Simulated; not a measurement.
# Li3Ge, a composed functional: a self-consistent calculation at fixed positions

Program: an electronic-structure code (development build), plane waves with its own PAW datasets. The cell is a known structure type with other elements put in, then strained and with its atoms displaced. It was generated, and needn't be a real material.

## Input

Lengths are in Å, energies in eV and positions fractional. Keys for the starting density, mixing and convergence are left out.

```yaml
crystal:
  lattice:
    - [-0.046075, 2.886343, 2.918991]
    - [2.914832, -0.058158, 2.931074]
    - [2.910116, 2.89371, -0.053442]
  atoms:
    - { symbol: Li, position: [0.761316, 0.763331, 0.755413] }
    - { symbol: Ge, position: [0.991628, 0.0135, 0.049902] }
    - { symbol: Li, position: [0.282365, 0.259387, 0.22792] }
    - { symbol: Li, position: [0.519954, 0.492245, 0.47314] }
kpoints:
  mp_grid: { grid: [3, 3, 3], shift: [0, 0, 0] }
magnetization:
  spin_polarized: false
scf:
  occupations: { method: methfessel_paxton, width: 0.2998 }
hamiltonian:
  pseudopotentials: { kind: paw }
  xc: { preset: r2scan0, exx: 0.103 }
basis:
  ecutwfc: 500
```

## Result

The hybrid ran on the mesh above. Its free energy and density were then corrected to a 5×5×5 mesh, by adding the change that an r2SCAN run showed between the two meshes.

- Free energy: -4918.8507 eV per cell, -1229.7127 eV per atom (its zero depends on the PAW datasets)
- Valence electrons: 23
- k-points at the start of the run: 14
- Spin: not polarised

Electrons near each atom are the smooth valence density's integral over a sphere (radii in Å: Li 1.40, Ge 1.40). The spheres may overlap, only waves up to 11 Å⁻¹ are summed, and the values aren't ionic charges.

| Atom | Electrons |
|---|---|
| Li 1 | 3.17 |
| Ge 2 | 13.06 |
| Li 3 | 3.15 |
| Li 4 | 2.87 |

Long-wave Fourier components of the smooth valence density, as its integral over the cell times exp(-iG·r), in electrons:

| h k l | d, Å | Re | Im |
|---|---|---|---|
| 0 1 0 | 3.418 | 8.48 | -0.99 |
| 0 0 1 | 3.410 | 8.32 | -3.57 |
| 1 0 0 | 3.399 | 8.16 | 0.84 |
| 1 1 1 | 3.329 | 7.59 | -3.67 |
| 1 1 0 | 2.951 | 7.78 | 0.32 |
| 0 1 1 | 2.935 | 6.89 | -3.25 |
| 1 0 1 | 2.918 | 7.33 | -2.07 |
| 0 1 -1 | 2.099 | 11.9 | 1.16 |
| 1 0 -1 | 2.096 | 11.4 | 1.68 |
| 1 -1 0 | 2.088 | 11.9 | 0.57 |
| 1 2 1 | 2.066 | 11.2 | -3.58 |
| 2 1 1 | 2.052 | 11.4 | -3.04 |
| 1 1 2 | 2.051 | 10.3 | -4.47 |
| 1 1 -1 | 1.792 | 4.59 | 2.30 |

This state isn't known to be the ground state.
